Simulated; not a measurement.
# SGa2Li, r2SCAN: a self-consistent calculation at fixed positions

Program: an electronic-structure code (development build), plane waves with its own PAW datasets. The system is an isolated atom, molecule or cluster in a periodic box.

## Input

Lengths are in Å, energies in eV and positions fractional. Keys for the starting density, mixing and convergence are left out.

```yaml
crystal:
  lattice:
    - [16.173763, 0.0, 0.0]
    - [0.0, 16.173763, 0.0]
    - [0.0, 0.0, 16.173763]
  atoms:
    - { symbol: S, position: [0.5, 0.5, 0.5] }
    - { symbol: Ga, position: [0.497321982, 0.503415926, 0.363455621] }
    - { symbol: Li, position: [0.366526041, 0.501590979, 0.547259651] }
    - { symbol: Ga, position: [0.553987286, 0.38558988, 0.549078757] }
kpoints:
  mp_grid: { grid: [1, 1, 1], shift: [0.0, 0.0, 0.0] }
magnetization:
  spin_polarized: false
scf:
  occupations: { method: fermi_dirac }
  lower_state_search: "off"
hamiltonian:
  pseudopotentials: { kind: paw }
  xc: r2scan
total_charge: 1
basis:
  ecutwfc: 500
```

## Result

- Free energy: -8685.9813 eV per cell, -2171.4953 eV per atom (its zero depends on the PAW datasets)
- Energy extrapolated to zero smearing: -8685.9813 eV per cell
- Valence electrons: 34
- k-points at the start of the run: 1
- Spin: not polarised

Electrons near each atom are the smooth valence density's integral over a sphere (radii in Å: S 1.32, Ga 1.40, Li 1.40). The spheres may overlap, only waves up to 11 Å⁻¹ are summed, and the values aren't ionic charges.

| Atom | Electrons |
|---|---|
| S 1 | 5.52 |
| Ga 2 | 11.76 |
| Li 3 | 2.36 |
| Ga 4 | 11.78 |

Long-wave Fourier components of the smooth valence density, as its integral over the cell times exp(-iG·r), in electrons:

| h k l | d, Å | Re | Im |
|---|---|---|---|
| 0 0 1 | 16.174 | -28.4 | -5.00 |
| 0 1 0 | 16.174 | -30.3 | -7.98 |
| 1 0 0 | 16.174 | -32.0 | 2.27 |
| 0 1 1 | 11.437 | 27.6 | 13.4 |
| 0 1 -1 | 11.437 | 22.2 | 1.68 |
| 1 0 1 | 11.437 | 25.6 | 3.17 |
| 1 0 -1 | 11.437 | 27.5 | -7.52 |
| 1 1 0 | 11.437 | 31.3 | 6.21 |
| 1 -1 0 | 11.437 | 25.8 | -8.59 |
| 1 1 1 | 9.338 | -27.8 | -11.2 |
| 1 1 -1 | 9.338 | -24.1 | -0.54 |
| 1 -1 1 | 9.338 | -17.7 | 1.22 |
| 1 -1 -1 | 9.338 | -23.9 | 15.2 |
| 0 0 2 | 8.087 | 15.5 | 3.60 |

This state isn't known to be the ground state.
